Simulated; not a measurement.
# Pd12La4F, a composed functional: a self-consistent calculation at fixed positions

Program: an electronic-structure code (development build), plane waves with its own PAW datasets. The cell is a crystal's, with a point defect. It was generated, and needn't be a real material.

## Input

Lengths are in Å, energies in eV and positions fractional. Keys for the starting density, mixing and convergence are left out.

```yaml
crystal:
  lattice:
    - [4.223901, -0.11141, -4.373287]
    - [0.062248, 9.081344, 0.285069]
    - [4.08473, 0.173658, 4.234116]
  atoms:
    - { symbol: Pd, position: [0.242014, 0.238227, 0.752733] }
    - { symbol: Pd, position: [0.263076, 0.752522, 0.749927] }
    - { symbol: Pd, position: [0.757075, 0.254867, 0.261079] }
    - { symbol: Pd, position: [0.745455, 0.756398, 0.265497] }
    - { symbol: Pd, position: [0.009265, 0.993361, 0.525317] }
    - { symbol: Pd, position: [0.005354, 0.496746, 0.478182] }
    - { symbol: Pd, position: [0.485271, 0.015399, 0.006034] }
    - { symbol: Pd, position: [0.513575, 0.507996, 0.973278] }
    - { symbol: Pd, position: [0.260513, 0.223421, 0.252078] }
    - { symbol: Pd, position: [0.244536, 0.750513, 0.223899] }
    - { symbol: Pd, position: [0.731639, 0.269257, 0.762522] }
    - { symbol: Pd, position: [0.757569, 0.748672, 0.766808] }
    - { symbol: La, position: [0.982143, 0.006626, 0.01354] }
    - { symbol: La, position: [0.99576, 0.511332, 0.990738] }
    - { symbol: La, position: [0.501283, 0.001784, 0.487117] }
    - { symbol: La, position: [0.500802, 0.501157, 0.490697] }
    - { symbol: F, position: [0.529964, 0.2542, 0.039221] }
kpoints:
  mp_grid: { grid: [3, 2, 3], shift: [0.5, 0.5, 0.5] }
magnetization:
  spin_polarized: false
scf:
  occupations: { method: fermi_dirac, width: 0.1169 }
  lower_state_search: "off"
hamiltonian:
  pseudopotentials: { kind: paw }
  xc: { exchange: { rpbe: 0.22, b88: 0.78 }, correlation: pbesol }
basis:
  ecutwfc: 420
```

## Result

- Free energy: -109911.7816 eV per cell, -6465.3989 eV per atom (its zero depends on the PAW datasets)
- Energy extrapolated to zero smearing: -109911.6286 eV per cell
- Valence electrons: 267
- k-points at the start of the run: 9
- Spin: not polarised

Electrons near each atom are the smooth valence density's integral over a sphere (radii in Å: Pd 1.40, La 1.40, F 0.96). The spheres may overlap, only waves up to 11 Å⁻¹ are summed, and the values aren't ionic charges.

| Atom | Electrons |
|---|---|
| Pd 1 | 17.21 |
| Pd 2 | 17.17 |
| Pd 3 | 17.55 |
| Pd 4 | 17.19 |
| Pd 5 | 17.24 |
| Pd 6 | 17.22 |
| Pd 7 | 17.34 |
| Pd 8 | 17.30 |
| Pd 9 | 17.35 |
| Pd 10 | 17.20 |
| Pd 11 | 17.34 |
| Pd 12 | 17.22 |
| La 13 | 8.32 |
| La 14 | 8.32 |
| La 15 | 8.33 |
| La 16 | 8.30 |
| F 17 | 6.87 |

Long-wave Fourier components of the smooth valence density, as its integral over the cell times exp(-iG·r), in electrons:

| h k l | d, Å | Re | Im |
|---|---|---|---|
| 0 1 0 | 9.066 | 2.17 | -6.47 |
| 1 0 0 | 6.074 | -8.11 | 0.80 |
| 0 0 1 | 5.873 | 9.24 | -0.27 |
| 1 -1 0 | 5.128 | -0.82 | -16.6 |
| 0 1 1 | 5.059 | -2.16 | -7.54 |
| 1 1 0 | 4.968 | 1.21 | -0.04 |
| 0 1 -1 | 4.809 | 1.85 | -1.25 |
| 0 2 0 | 4.533 | -37.3 | -5.04 |
| 1 0 -1 | 4.295 | -37.7 | 1.50 |
| 1 0 1 | 4.152 | -36.8 | 0.29 |
| 1 -1 -1 | 3.983 | -2.86 | -15.4 |
| 1 1 1 | 3.798 | 5.60 | 10.6 |
| 1 1 -1 | 3.788 | 0.55 | -1.58 |
| 1 -1 1 | 3.753 | -3.04 | -1.14 |

This state isn't known to be the ground state.
